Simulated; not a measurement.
# Hg6Ge2O7, PBE: a self-consistent calculation at fixed positions

Program: an electronic-structure code (development build), plane waves with its own PAW datasets. The cell is a known structure type with other elements put in, then strained and with its atoms displaced. It was generated, and needn't be a real material.

## Input

Lengths are in Å, energies in eV and positions fractional. Keys for the starting density, mixing and convergence are left out.

```yaml
crystal:
  lattice:
    - [5.89762, 3.842858, -0.010169]
    - [5.896948, -3.84183, -0.009797]
    - [2.234989, 0.000464, -5.554225]
  atoms:
    - { symbol: Hg, position: [0.111427, 0.137516, 0.942095] }
    - { symbol: Hg, position: [0.873016, 0.90091, 0.059502] }
    - { symbol: Hg, position: [0.356578, 0.882643, 0.415303] }
    - { symbol: Hg, position: [0.13999, 0.64586, 0.580211] }
    - { symbol: Hg, position: [0.636595, 0.140484, 0.568204] }
    - { symbol: Hg, position: [0.869213, 0.355264, 0.436059] }
    - { symbol: Ge, position: [0.651058, 0.657684, 0.886274] }
    - { symbol: Ge, position: [0.353786, 0.344657, 0.086212] }
    - { symbol: O, position: [0.286954, 0.301974, 0.874339] }
    - { symbol: O, position: [0.699847, 0.694862, 0.100774] }
    - { symbol: O, position: [0.474938, 0.139692, 0.272464] }
    - { symbol: O, position: [0.857351, 0.517513, 0.718557] }
    - { symbol: O, position: [0.512738, 0.8745, 0.759002] }
    - { symbol: O, position: [0.156081, 0.457747, 0.270526] }
    - { symbol: O, position: [0.511713, 0.515996, 0.986305] }
kpoints:
  mp_grid: { grid: [3, 3, 3], shift: [0.5, 0.5, 0.0] }
magnetization:
  spin_polarized: false
scf:
  occupations: { method: fermi_dirac }
  lower_state_search: "off"
hamiltonian:
  pseudopotentials: { kind: paw }
  xc: pbe
total_charge: -2
basis:
  ecutwfc: 420
```

## Result

- Free energy: -95407.0606 eV per cell, -6360.4707 eV per atom (its zero depends on the PAW datasets)
- Energy extrapolated to zero smearing: -95407.0154 eV per cell
- Valence electrons: 192
- k-points at the start of the run: 14
- Spin: not polarised

Electrons near each atom are the smooth valence density's integral over a sphere (radii in Å: Hg 1.40, Ge 1.40, O 0.95). The spheres may overlap, only waves up to 11 Å⁻¹ are summed, and the values aren't ionic charges.

| Atom | Electrons |
|---|---|
| Hg 1 | 18.92 |
| Hg 2 | 18.67 |
| Hg 3 | 18.76 |
| Hg 4 | 18.69 |
| Hg 5 | 18.74 |
| Hg 6 | 18.73 |
| Ge 7 | 18.24 |
| Ge 8 | 16.63 |
| O 9 | 5.97 |
| O 10 | 5.96 |
| O 11 | 5.89 |
| O 12 | 5.87 |
| O 13 | 5.96 |
| O 14 | 5.92 |
| O 15 | 6.08 |

Long-wave Fourier components of the smooth valence density, as its integral over the cell times exp(-iG·r), in electrons:

| h k l | d, Å | Re | Im |
|---|---|---|---|
| 1 0 0 | 6.288 | -1.32 | -0.04 |
| 0 1 0 | 6.287 | 1.93 | -5.31 |
| 0 0 1 | 5.550 | 1.99 | 2.60 |
| 1 1 0 | 5.467 | -14.7 | -2.17 |
| 1 1 1 | 4.926 | -6.99 | -1.14 |
| 1 0 1 | 4.693 | -5.06 | 1.56 |
| 0 1 1 | 4.693 | -4.04 | -3.94 |
| 1 -1 0 | 3.842 | -3.42 | 3.33 |
| 0 1 -1 | 3.777 | 9.53 | 5.20 |
| 1 0 -1 | 3.777 | 7.93 | 0.22 |
| 2 1 1 | 3.379 | 4.83 | 6.16 |
| 1 2 1 | 3.378 | 6.32 | 0.67 |
| 1 1 -1 | 3.322 | -16.9 | -0.34 |
| 2 1 0 | 3.293 | 14.9 | 1.09 |

This state isn't known to be the ground state.
